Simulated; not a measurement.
# Br2O2Sc2, r2SCAN: a self-consistent calculation at fixed positions

Program: an electronic-structure code (development build), plane waves with its own PAW datasets. The cell is strained, with displaced atoms. It was generated, and needn't be a real material.

## Input

Lengths are in Å, energies in eV and positions fractional. Keys for the starting density, mixing and convergence are left out.

```yaml
crystal:
  lattice:
    - [3.59795, 0.014135, -0.00477]
    - [0.015742, 3.963777, 0.005388]
    - [-0.011688, 0.011854, 8.75275]
  atoms:
    - { symbol: Br, position: [0.244571, 0.253101, 0.171486] }
    - { symbol: Br, position: [0.753644, 0.759861, 0.835387] }
    - { symbol: O, position: [0.750777, 0.750216, 0.475552] }
    - { symbol: O, position: [0.253914, 0.24149, 0.536601] }
    - { symbol: Sc, position: [0.782864, 0.236862, 0.39445] }
    - { symbol: Sc, position: [0.253887, 0.743125, 0.606608] }
kpoints:
  mp_grid: { grid: [5, 5, 2], shift: [0.5, 0.5, 0.0] }
magnetization:
  spin_polarized: false
scf:
  occupations: { method: fermi_dirac }
  lower_state_search: "off"
hamiltonian:
  pseudopotentials: { kind: paw }
  xc: r2scan
basis:
  ecutwfc: 500
```

## Result

- Free energy: -11017.1349 eV per cell, -1836.1892 eV per atom (its zero depends on the PAW datasets)
- Energy extrapolated to zero smearing: -11017.1349 eV per cell
- Valence electrons: 48
- k-points at the start of the run: 26
- Spin: not polarised

Electrons near each atom are the smooth valence density's integral over a sphere (radii in Å: Br 1.40, O 0.95, Sc 1.40). The spheres may overlap, only waves up to 11 Å⁻¹ are summed, and the values aren't ionic charges.

| Atom | Electrons |
|---|---|
| Br 1 | 6.15 |
| Br 2 | 6.14 |
| O 3 | 5.78 |
| O 4 | 5.78 |
| Sc 5 | 9.76 |
| Sc 6 | 9.82 |

Long-wave Fourier components of the smooth valence density, as the integral over the cell of the density times exp(-iG·r), in electrons:

| h k l | d, Å | Re | Im |
|---|---|---|---|
| 0 0 1 | 8.753 | -20.9 | 0.39 |
| 0 0 2 | 4.376 | 8.82 | -0.56 |
| 0 1 0 | 3.964 | 0.77 | 0.02 |
| 0 1 1 | 3.614 | -14.0 | -0.13 |
| 0 1 -1 | 3.607 | 13.2 | 0.30 |
| 1 0 0 | 3.598 | 1.43 | -0.14 |
| 1 0 -1 | 3.331 | -4.81 | 1.19 |
| 1 0 1 | 3.325 | 3.25 | -0.88 |
| 0 1 2 | 2.942 | 4.21 | 1.23 |
| 0 1 -2 | 2.934 | -3.74 | -0.42 |
| 0 0 3 | 2.918 | -7.93 | 1.18 |
| 1 0 -2 | 2.783 | 18.8 | -0.85 |
| 1 0 2 | 2.776 | -18.5 | 1.81 |
| 1 1 0 | 2.675 | -1.66 | -0.56 |

This state isn't known to be the ground state.
